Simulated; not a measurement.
# Sr2H2Ge2Ga2, a composed functional: a self-consistent calculation at fixed positions

Program: an electronic-structure code (development build), plane waves with its own PAW datasets. The cell is a slab in vacuum. It was generated, and needn't be a real material.

## Input

Lengths are in Å, energies in eV and positions fractional. Keys for the starting density, mixing and convergence are left out.

```yaml
crystal:
  lattice:
    - [4.115933, 0.0, 0.0]
    - [1.837566, -6.011013, 0.0]
    - [0.0, 0.0, 13.606946]
  atoms:
    - { symbol: Sr, position: [0.864827, 0.860775, 0.089608] }
    - { symbol: Sr, position: [0.490902, 0.542245, 0.294113] }
    - { symbol: H, position: [0.431438, 0.687542, 0.142306] }
    - { symbol: H, position: [0.069493, 0.350209, 0.344626] }
    - { symbol: Ge, position: [0.146747, 0.265759, 0.109489] }
    - { symbol: Ge, position: [0.797088, 0.925344, 0.315146] }
    - { symbol: Ga, position: [0.559314, 0.450516, 0.075591] }
    - { symbol: Ga, position: [0.203876, 0.096173, 0.269363] }
kpoints:
  mp_grid: { grid: [5, 3, 1], shift: [0.0, 0.0, 0.0] }
magnetization:
  spin_polarized: false
scf:
  occupations: { method: fermi_dirac }
  lower_state_search: "off"
hamiltonian:
  pseudopotentials: { kind: paw }
  xc: { exchange: { rpw86: 0.45, b88: 0.55 }, correlation: lyp }
basis:
  ecutwfc: 420
```

## Result

- Free energy: -23401.9704 eV per cell, -2925.2463 eV per atom (its zero depends on the PAW datasets)
- Energy extrapolated to zero smearing: -23401.9075 eV per cell
- Valence electrons: 76
- k-points at the start of the run: 8
- Spin: not polarised

Electrons near each atom are the smooth valence density's integral over a sphere (radii in Å: Sr 1.40, H 0.66, Ge 1.40, Ga 1.40). The spheres may overlap, only waves up to 11 Å⁻¹ are summed, and the values aren't ionic charges.

| Atom | Electrons |
|---|---|
| Sr 1 | 8.10 |
| Sr 2 | 8.11 |
| H 3 | 0.74 |
| H 4 | 0.67 |
| Ge 5 | 13.18 |
| Ge 6 | 13.08 |
| Ga 7 | 12.28 |
| Ga 8 | 12.33 |

Long-wave Fourier components of the smooth valence density, as the integral over the cell of the density times exp(-iG·r), in electrons:

| h k l | d, Å | Re | Im |
|---|---|---|---|
| 0 0 1 | 13.607 | 20.3 | -55.5 |
| 0 0 2 | 6.803 | -15.0 | -13.2 |
| 0 1 0 | 6.011 | 5.03 | -8.96 |
| 0 1 1 | 5.498 | -15.8 | -17.5 |
| 0 1 -1 | 5.498 | -4.53 | -0.23 |
| 0 0 3 | 4.536 | 15.2 | -9.66 |
| 0 1 2 | 4.505 | -25.6 | 10.6 |
| 0 1 -2 | 4.505 | -3.13 | -13.0 |
| 1 0 0 | 3.936 | 1.39 | -0.96 |
| 1 1 0 | 3.849 | 0.34 | -1.71 |
| 1 0 1 | 3.781 | -3.53 | -5.05 |
| 1 0 -1 | 3.781 | 1.33 | -0.49 |
| 1 1 1 | 3.703 | -0.92 | -1.78 |
| 1 1 -1 | 3.703 | 3.98 | -4.56 |

This state isn't known to be the ground state.
